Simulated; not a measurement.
# Mg2Ti2F6, PBE: a self-consistent calculation at fixed positions

Program: an electronic-structure code (development build), plane waves with its own PAW datasets. The cell is a known structure type with other elements put in, at an estimated volume. It was generated, and needn't be a real material.

## Input

Lengths are in Å, energies in eV and positions fractional. Keys for the starting density, mixing and convergence are left out.

```yaml
crystal:
  lattice:
    - [5.37662, 0.0, 0.0]
    - [-2.68831, 4.656292, 0.0]
    - [-2.68831, 1.552097, 4.928059]
  atoms:
    - { symbol: Mg, position: [0.3557, 0.6443, 0.0671] }
    - { symbol: Mg, position: [0.6443, 0.3557, 0.9329] }
    - { symbol: Ti, position: [0.1451, 0.8549, 0.4353] }
    - { symbol: Ti, position: [0.8549, 0.1451, 0.5647] }
    - { symbol: F, position: [0.56226, 0.77511, 0.73905] }
    - { symbol: F, position: [0.22489, 0.0481, 0.73905] }
    - { symbol: F, position: [0.9519, 0.43774, 0.73905] }
    - { symbol: F, position: [0.43774, 0.22489, 0.26095] }
    - { symbol: F, position: [0.77511, 0.9519, 0.26095] }
    - { symbol: F, position: [0.0481, 0.56226, 0.26095] }
kpoints:
  mp_grid: { grid: [4, 4, 4], shift: [0.0, 0.0, 0.0] }
magnetization:
  spin_polarized: false
scf:
  occupations: { method: gaussian, width: 0.0279 }
  lower_state_search: "off"
hamiltonian:
  pseudopotentials: { kind: paw }
  xc: pbe
basis:
  ecutwfc: 420
```

## Result

- Free energy: -13701.4158 eV per cell, -1370.1416 eV per atom (its zero depends on the PAW datasets)
- Energy extrapolated to zero smearing: -13701.4119 eV per cell
- Valence electrons: 86
- k-points at the start of the run: 14
- Spin: not polarised

Electrons near each atom are the smooth valence density's integral over a sphere (radii in Å: Mg 1.40, Ti 1.40, F 0.96). The spheres may overlap, only waves up to 11 Å⁻¹ are summed, and the values aren't ionic charges.

| Atom | Electrons |
|---|---|
| Mg 1 | 9.03 |
| Mg 2 | 9.03 |
| Ti 3 | 11.33 |
| Ti 4 | 11.33 |
| F 5 | 6.75 |
| F 6 | 6.75 |
| F 7 | 6.75 |
| F 8 | 6.75 |
| F 9 | 6.75 |
| F 10 | 6.75 |

Long-wave Fourier components of the smooth valence density, as its integral over the cell times exp(-iG·r), in electrons:

| h k l | d, Å | Re | Im |
|---|---|---|---|
| 0 0 1 | 4.928 | -5.02 | 0.00 |
| 0 1 0 | 4.441 | 3.65 | 0.00 |
| 1 0 0 | 4.441 | 3.65 | 0.00 |
| 1 -1 -1 | 4.441 | 3.65 | 0.00 |
| 0 1 1 | 3.940 | -12.0 | 0.00 |
| 1 0 -1 | 3.940 | -12.0 | 0.00 |
| 1 -1 0 | 3.940 | -12.0 | 0.00 |
| 0 1 -1 | 2.895 | -21.6 | 0.00 |
| 1 0 1 | 2.895 | -21.6 | 0.00 |
| 1 -1 -2 | 2.895 | -21.6 | 0.00 |
| 1 1 0 | 2.688 | 12.3 | 0.00 |
| 1 -2 -1 | 2.688 | 12.3 | 0.00 |
| 2 -1 -1 | 2.688 | 12.3 | 0.00 |
| 0 1 2 | 2.496 | -1.00 | 0.00 |

This state isn't known to be the ground state.
